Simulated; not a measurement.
# SNd, r2SCAN: a self-consistent calculation at fixed positions

Program: an electronic-structure code (development build), plane waves with its own PAW datasets. The cell is a known structure type with other elements put in, then strained and with its atoms displaced. It was generated, and needn't be a real material.

## Input

Lengths are in Å, energies in eV and positions fractional. Keys for the starting density, mixing and convergence are left out.

```yaml
crystal:
  lattice:
    - [-0.063175, 2.757971, 2.892456]
    - [2.724383, -0.042356, 2.871637]
    - [2.766693, 2.779463, -0.084667]
  atoms:
    - { symbol: S, position: [0.432291, 0.530863, 0.538316] }
    - { symbol: Nd, position: [0.96651, 0.048242, 0.009857] }
kpoints:
  mp_grid: { grid: [6, 6, 5], shift: [0.5, 0.0, 0.0] }
magnetization:
  spin_polarized: false
scf:
  occupations: { method: fermi_dirac }
  lower_state_search: standard
hamiltonian:
  pseudopotentials: { kind: paw }
  xc: r2scan
basis:
  ecutwfc: 500
```

## Result

- Free energy: -8252.9889 eV per cell, -4126.4945 eV per atom (its zero depends on the PAW datasets)
- Energy extrapolated to zero smearing: -8252.8296 eV per cell
- Valence electrons: 20
- k-points at the start of the run: 90
- Spin: not polarised

Electrons near each atom are the smooth valence density's integral over a sphere (radii in Å: S 1.32, Nd 1.40). The spheres may overlap, only waves up to 11 Å⁻¹ are summed, and the values aren't ionic charges.

| Atom | Electrons |
|---|---|
| S 1 | 5.54 |
| Nd 2 | 11.61 |

Long-wave Fourier components of the smooth valence density, as its integral over the cell times exp(-iG·r), in electrons:

| h k l | d, Å | Re | Im |
|---|---|---|---|
| 0 0 1 | 3.320 | 4.33 | 0.31 |
| 1 0 0 | 3.289 | 4.33 | 0.24 |
| 0 1 0 | 3.257 | 3.90 | -1.57 |
| 1 1 1 | 3.193 | 4.03 | -1.07 |
| 1 1 0 | 2.922 | 8.84 | 0.00 |
| 1 0 1 | 2.789 | 8.17 | 1.31 |
| 0 1 1 | 2.776 | 7.59 | -3.08 |
| 1 0 -1 | 2.051 | 3.96 | 1.47 |
| 0 1 -1 | 2.041 | 4.12 | -0.76 |
| 2 1 1 | 1.995 | 3.87 | 0.50 |
| 1 2 1 | 1.976 | 3.49 | -1.51 |
| 1 -1 0 | 1.976 | 3.28 | 1.94 |
| 1 1 2 | 1.960 | 3.60 | -0.82 |
| 1 1 -1 | 1.775 | 1.92 | -0.22 |

This state isn't known to be the ground state.
